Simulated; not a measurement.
# GaAg2Si2, a composed functional: a self-consistent calculation at fixed positions

Program: an electronic-structure code (development build), plane waves with its own PAW datasets. The cell is a known structure type with other elements put in, at an estimated volume. It was generated, and needn't be a real material.

## Input

Lengths are in Å, energies in eV and positions fractional. Keys for the starting density, mixing and convergence are left out.

```yaml
crystal:
  lattice:
    - [0.0, 4.12827, 0.0]
    - [4.12827, 0.0, 0.0]
    - [2.064135, 2.064135, -4.977497]
  atoms:
    - { symbol: Ga, position: [0.0, 0.0, 0.0] }
    - { symbol: Ag, position: [0.75, 0.25, 0.5] }
    - { symbol: Ag, position: [0.25, 0.75, 0.5] }
    - { symbol: Si, position: [0.375, 0.375, 0.25] }
    - { symbol: Si, position: [0.625, 0.625, 0.75] }
kpoints:
  mp_grid: { grid: [3, 3, 3], shift: [0, 0, 0] }
magnetization:
  spin_polarized: false
scf:
  occupations: { method: fermi_dirac }
hamiltonian:
  pseudopotentials: { kind: paw }
  xc: { preset: r2scan0, exx: 0.078 }
basis:
  ecutwfc: 500
```

## Result

The hybrid ran on the mesh above. Its free energy and density were then corrected to a 5×5×4 mesh, by adding the change that an r2SCAN run showed between the two meshes.

- Free energy: -20272.6650 eV per cell, -4054.5330 eV per atom (its zero depends on the PAW datasets)
- Valence electrons: 59
- k-points at the start of the run: 6
- Spin: not polarised

Electrons near each atom are the smooth valence density's integral over a sphere (radii in Å: Ga 1.40, Ag 1.40, Si 1.40). The spheres may overlap, only waves up to 11 Å⁻¹ are summed, and the values aren't ionic charges.

| Atom | Electrons |
|---|---|
| Ga 1 | 11.68 |
| Ag 2 | 18.57 |
| Ag 3 | 18.57 |
| Si 4 | 3.63 |
| Si 5 | 3.63 |

Long-wave Fourier components of the smooth valence density, as its integral over the cell times exp(-iG·r), in electrons:

| h k l | d, Å | Re | Im |
|---|---|---|---|
| 0 0 1 | 4.978 | -21.1 | 0.00 |
| 0 1 0 | 3.813 | 7.59 | 0.00 |
| 0 1 1 | 3.813 | 7.59 | 0.00 |
| 1 0 0 | 3.813 | 7.59 | 0.00 |
| 1 0 1 | 3.813 | 7.59 | 0.00 |
| 1 1 1 | 2.919 | -13.9 | 0.00 |
| 1 -1 0 | 2.919 | -13.9 | 0.00 |
| 0 1 2 | 2.586 | 9.16 | 0.00 |
| 0 1 -1 | 2.586 | 9.16 | 0.00 |
| 1 0 2 | 2.586 | 9.16 | 0.00 |
| 1 0 -1 | 2.586 | 9.16 | 0.00 |
| 1 1 0 | 2.518 | 29.9 | 0.00 |
| 1 1 2 | 2.518 | 29.9 | 0.00 |
| 1 -1 1 | 2.518 | 29.9 | 0.00 |

This state isn't known to be the ground state.
